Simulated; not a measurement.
# ErP2Mn2, a composed functional: a self-consistent calculation at fixed positions

Program: an electronic-structure code (development build), plane waves with its own PAW datasets. The cell is a known structure type with other elements put in, then strained and with its atoms displaced. It was generated, and needn't be a real material.

## Input

Lengths are in Å, energies in eV and positions fractional. Keys for the starting density, mixing and convergence are left out.

```yaml
crystal:
  lattice:
    - [1.981557, 3.575429, 0.019467]
    - [-2.108038, 3.648453, -0.001021]
    - [0.034785, 0.018081, 6.865669]
  atoms:
    - { symbol: Er, position: [0.979213, 0.045114, 0.000417] }
    - { symbol: P, position: [0.295975, 0.347896, 0.26556] }
    - { symbol: P, position: [0.722552, 0.615598, 0.747184] }
    - { symbol: Mn, position: [0.318409, 0.350339, 0.603134] }
    - { symbol: Mn, position: [0.675456, 0.660634, 0.371078] }
kpoints:
  mp_grid: { grid: [5, 5, 3], shift: [0.0, 0.5, 0.5] }
magnetization:
  spin_polarized: false
scf:
  occupations: { method: fermi_dirac }
  lower_state_search: standard
hamiltonian:
  pseudopotentials: { kind: paw }
  xc: { exchange: r2scan, correlation: pbe }
basis:
  ecutwfc: 500
```

## Result

- Free energy: -21420.4778 eV per cell, -4284.0956 eV per atom (its zero depends on the PAW datasets)
- Energy extrapolated to zero smearing: -21420.1929 eV per cell
- Valence electrons: 62
- k-points at the start of the run: 38
- Spin: not polarised

Electrons near each atom are the smooth valence density's integral over a sphere (radii in Å: Er 1.40, P 1.39, Mn 1.40). The spheres may overlap, only waves up to 11 Å⁻¹ are summed, and the values aren't ionic charges.

| Atom | Electrons |
|---|---|
| Er 1 | 19.87 |
| P 2 | 4.75 |
| P 3 | 4.61 |
| Mn 4 | 14.38 |
| Mn 5 | 14.34 |

Long-wave Fourier components of the smooth valence density, as its integral over the cell times exp(-iG·r), in electrons:

| h k l | d, Å | Re | Im |
|---|---|---|---|
| 0 0 1 | 6.865 | -1.18 | -1.70 |
| 0 1 0 | 3.612 | -0.79 | -4.49 |
| 1 1 0 | 3.610 | 1.50 | -2.49 |
| 1 0 0 | 3.504 | 4.89 | 1.97 |
| 0 0 2 | 3.433 | 13.5 | 0.70 |
| 0 1 -1 | 3.205 | 14.8 | -3.36 |
| 1 1 1 | 3.203 | 14.0 | -2.59 |
| 0 1 1 | 3.188 | 32.4 | -3.48 |
| 1 1 -1 | 3.188 | 32.1 | -4.57 |
| 1 0 1 | 3.136 | 30.6 | 4.30 |
| 1 0 -1 | 3.107 | 12.5 | 2.29 |
| 0 1 -2 | 2.496 | 27.0 | -5.91 |
| 1 1 2 | 2.494 | 28.0 | 0.12 |
| 1 1 -2 | 2.481 | -2.41 | 1.27 |

This state isn't known to be the ground state.
